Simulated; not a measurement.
# RhTm2In8, r2SCAN: a self-consistent calculation at fixed positions

Program: an electronic-structure code (development build), plane waves with its own PAW datasets. The cell is a known structure type with other elements put in, at an estimated volume. It was generated, and needn't be a real material.

## Input

Lengths are in Å, energies in eV and positions fractional. Keys for the starting density, mixing and convergence are left out.

```yaml
crystal:
  lattice:
    - [4.64606, 0.0, 0.0]
    - [0.0, 4.64606, 0.0]
    - [0.0, 0.0, 12.192049]
  atoms:
    - { symbol: Rh, position: [0.0, 0.0, 0.0] }
    - { symbol: Tm, position: [0.0, 0.0, 0.30704] }
    - { symbol: Tm, position: [0.0, 0.0, 0.69296] }
    - { symbol: In, position: [0.5, 0.0, 0.5] }
    - { symbol: In, position: [0.0, 0.5, 0.5] }
    - { symbol: In, position: [0.5, 0.0, 0.11944] }
    - { symbol: In, position: [0.0, 0.5, 0.11944] }
    - { symbol: In, position: [0.5, 0.0, 0.88056] }
    - { symbol: In, position: [0.0, 0.5, 0.88056] }
    - { symbol: In, position: [0.5, 0.5, 0.30563] }
    - { symbol: In, position: [0.5, 0.5, 0.69437] }
kpoints:
  mp_grid: { grid: [4, 4, 2], shift: [0.5, 0.5, 0.5] }
magnetization:
  spin_polarized: false
scf:
  occupations: { method: fermi_dirac, width: 0.0249 }
  lower_state_search: standard
hamiltonian:
  pseudopotentials: { kind: paw }
  xc: r2scan
basis:
  ecutwfc: 500
```

## Result

- Free energy: -77159.1158 eV per cell, -7014.4651 eV per atom (its zero depends on the PAW datasets)
- Energy extrapolated to zero smearing: -77159.0752 eV per cell
- Valence electrons: 167
- k-points at the start of the run: 16 (the crystal's symmetry wasn't imposed)
- Spin: not polarised

Electrons near each atom are the smooth valence density's integral over a sphere (radii in Å: Rh 1.40, Tm 1.40, In 1.40). The spheres may overlap, only waves up to 11 Å⁻¹ are summed, and the values aren't ionic charges.

| Atom | Electrons |
|---|---|
| Rh 1 | 16.38 |
| Tm 2 | 20.87 |
| Tm 3 | 20.87 |
| In 4 | 11.42 |
| In 5 | 11.42 |
| In 6 | 11.51 |
| In 7 | 11.51 |
| In 8 | 11.51 |
| In 9 | 11.51 |
| In 10 | 11.46 |
| In 11 | 11.46 |

Long-wave Fourier components of the smooth valence density, as its integral over the cell times exp(-iG·r), in electrons:

| h k l | d, Å | Re | Im |
|---|---|---|---|
| 0 0 1 | 12.192 | 3.85 | 0.00 |
| 0 0 2 | 6.096 | -7.55 | 0.00 |
| 0 1 0 | 4.646 | 32.1 | 0.00 |
| 1 0 0 | 4.646 | 32.1 | 0.00 |
| 0 1 1 | 4.341 | 7.21 | 0.00 |
| 0 1 -1 | 4.341 | 7.21 | 0.00 |
| 1 0 1 | 4.341 | 7.21 | 0.00 |
| 1 0 -1 | 4.341 | 7.21 | 0.00 |
| 0 0 3 | 4.064 | 19.1 | 0.00 |
| 0 1 2 | 3.695 | -0.23 | 0.00 |
| 0 1 -2 | 3.695 | -0.23 | 0.00 |
| 1 0 2 | 3.695 | -0.23 | 0.00 |
| 1 0 -2 | 3.695 | -0.23 | 0.00 |
| 1 1 0 | 3.285 | 11.9 | 0.00 |

This state isn't known to be the ground state.
